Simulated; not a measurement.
# Tb2B2Pd6, r2SCAN: a self-consistent calculation at fixed positions

Program: an electronic-structure code (development build), plane waves with its own PAW datasets. The cell is strained, with displaced atoms. It was generated, and needn't be a real material.

## Input

Lengths are in Å, energies in eV and positions fractional. Keys for the starting density, mixing and convergence are left out.

```yaml
crystal:
  lattice:
    - [4.302972, -0.0984, -4.087096]
    - [-0.005475, 4.061496, 0.092925]
    - [4.326089, 0.08745, 4.110214]
  atoms:
    - { symbol: Tb, position: [0.020734, 0.981355, 0.985925] }
    - { symbol: Tb, position: [0.48511, 0.062424, 0.532459] }
    - { symbol: B, position: [0.013818, 0.480826, 0.533915] }
    - { symbol: B, position: [0.512985, 0.48586, 0.990217] }
    - { symbol: Pd, position: [0.221649, 0.478255, 0.759639] }
    - { symbol: Pd, position: [0.802278, 0.516112, 0.236046] }
    - { symbol: Pd, position: [0.99621, 0.048213, 0.480666] }
    - { symbol: Pd, position: [0.50834, 0.043443, 0.976333] }
    - { symbol: Pd, position: [0.237756, 0.467879, 0.221294] }
    - { symbol: Pd, position: [0.744881, 0.512164, 0.714632] }
kpoints:
  mp_grid: { grid: [3, 5, 3], shift: [0.5, 0.0, 0.5] }
magnetization:
  spin_polarized: false
scf:
  occupations: { method: fermi_dirac }
  lower_state_search: standard
hamiltonian:
  pseudopotentials: { kind: paw }
  xc: r2scan
basis:
  ecutwfc: 500
```

## Result

- Free energy: -62132.3852 eV per cell, -6213.2385 eV per atom (its zero depends on the PAW datasets)
- Energy extrapolated to zero smearing: -62132.2228 eV per cell
- Valence electrons: 152
- k-points at the start of the run: 23
- Spin: not polarised

Electrons near each atom are the smooth valence density's integral over a sphere (radii in Å: Tb 1.40, B 1.15, Pd 1.40). The spheres may overlap, only waves up to 11 Å⁻¹ are summed, and the values aren't ionic charges.

| Atom | Electrons |
|---|---|
| Tb 1 | 17.08 |
| Tb 2 | 17.00 |
| B 3 | 4.05 |
| B 4 | 3.50 |
| Pd 5 | 17.94 |
| Pd 6 | 17.58 |
| Pd 7 | 17.90 |
| Pd 8 | 17.87 |
| Pd 9 | 17.72 |
| Pd 10 | 17.89 |

Long-wave Fourier components of the smooth valence density, as its integral over the cell times exp(-iG·r), in electrons:

| h k l | d, Å | Re | Im |
|---|---|---|---|
| 0 0 1 | 5.957 | 2.00 | 5.72 |
| 1 0 0 | 5.924 | 8.68 | -2.99 |
| 1 0 1 | 4.314 | -3.38 | -14.1 |
| 1 0 -1 | 4.095 | -3.22 | 3.56 |
| 0 1 0 | 4.058 | -5.69 | -14.4 |
| 1 -1 0 | 3.404 | 0.31 | -7.39 |
| 0 1 1 | 3.404 | 0.33 | 9.34 |
| 0 1 -1 | 3.306 | -0.70 | 2.58 |
| 1 1 0 | 3.295 | -12.4 | 4.02 |
| 0 0 2 | 2.979 | 2.50 | -6.61 |
| 2 0 0 | 2.962 | 5.09 | -1.45 |
| 1 -1 1 | 2.960 | 3.21 | -2.42 |
| 1 1 1 | 2.952 | 0.99 | 7.16 |
| 1 -1 -1 | 2.951 | -0.49 | 2.39 |

This state isn't known to be the ground state.
